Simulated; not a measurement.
# RuCoB2, r2SCAN: a self-consistent calculation at fixed positions

Program: an electronic-structure code (development build), plane waves with its own PAW datasets. The cell is a known structure type with other elements put in, at an estimated volume. It was generated, and needn't be a real material.

## Input

Lengths are in Å, energies in eV and positions fractional. Keys for the starting density, mixing and convergence are left out.

```yaml
crystal:
  lattice:
    - [1.372754, 2.377677, 0.0]
    - [-1.372754, 2.377677, 0.0]
    - [0.0, -1.585118, 5.751572]
  atoms:
    - { symbol: Ru, position: [0.0, 0.0, 0.0] }
    - { symbol: Co, position: [0.5, 0.5, 0.5] }
    - { symbol: B, position: [0.11215, 0.11215, 0.33645] }
    - { symbol: B, position: [0.88785, 0.88785, 0.66355] }
kpoints:
  mp_grid: { grid: [8, 8, 3], shift: [0.0, 0.0, 0.5] }
magnetization:
  spin_polarized: false
scf:
  occupations: { method: fermi_dirac, width: 0.0164 }
  lower_state_search: "off"
hamiltonian:
  pseudopotentials: { kind: paw }
  xc: r2scan
basis:
  ecutwfc: 500
```

## Result

- Free energy: -11330.5322 eV per cell, -2832.6331 eV per atom (its zero depends on the PAW datasets)
- Energy extrapolated to zero smearing: -11330.5305 eV per cell
- Valence electrons: 39
- k-points at the start of the run: 57
- Spin: not polarised

Electrons near each atom are the smooth valence density's integral over a sphere (radii in Å: Ru 1.40, Co 1.39, B 1.15). The spheres may overlap, only waves up to 11 Å⁻¹ are summed, and the values aren't ionic charges.

| Atom | Electrons |
|---|---|
| Ru 1 | 15.57 |
| Co 2 | 18.61 |
| B 3 | 3.59 |
| B 4 | 3.59 |

Long-wave Fourier components of the smooth valence density, as its integral over the cell times exp(-iG·r), in electrons:

| h k l | d, Å | Re | Im |
|---|---|---|---|
| 0 0 1 | 5.752 | -4.22 | 0.00 |
| 0 0 2 | 2.876 | 20.4 | 0.00 |
| 0 1 0 | 2.355 | -2.25 | 0.00 |
| 1 0 0 | 2.355 | -2.25 | 0.00 |
| 1 1 -1 | 2.355 | -2.26 | 0.00 |
| 0 1 -1 | 2.292 | 18.1 | 0.00 |
| 1 0 -1 | 2.292 | 18.1 | 0.00 |
| 1 1 0 | 2.292 | 18.1 | 0.00 |
| 0 1 1 | 2.082 | 15.1 | 0.00 |
| 1 0 1 | 2.082 | 15.1 | 0.00 |
| 1 1 -2 | 2.082 | 15.1 | 0.00 |
| 0 1 -2 | 1.958 | -4.63 | 0.00 |
| 1 0 -2 | 1.958 | -4.63 | 0.00 |
| 1 1 1 | 1.958 | -4.64 | 0.00 |

This state isn't known to be the ground state.
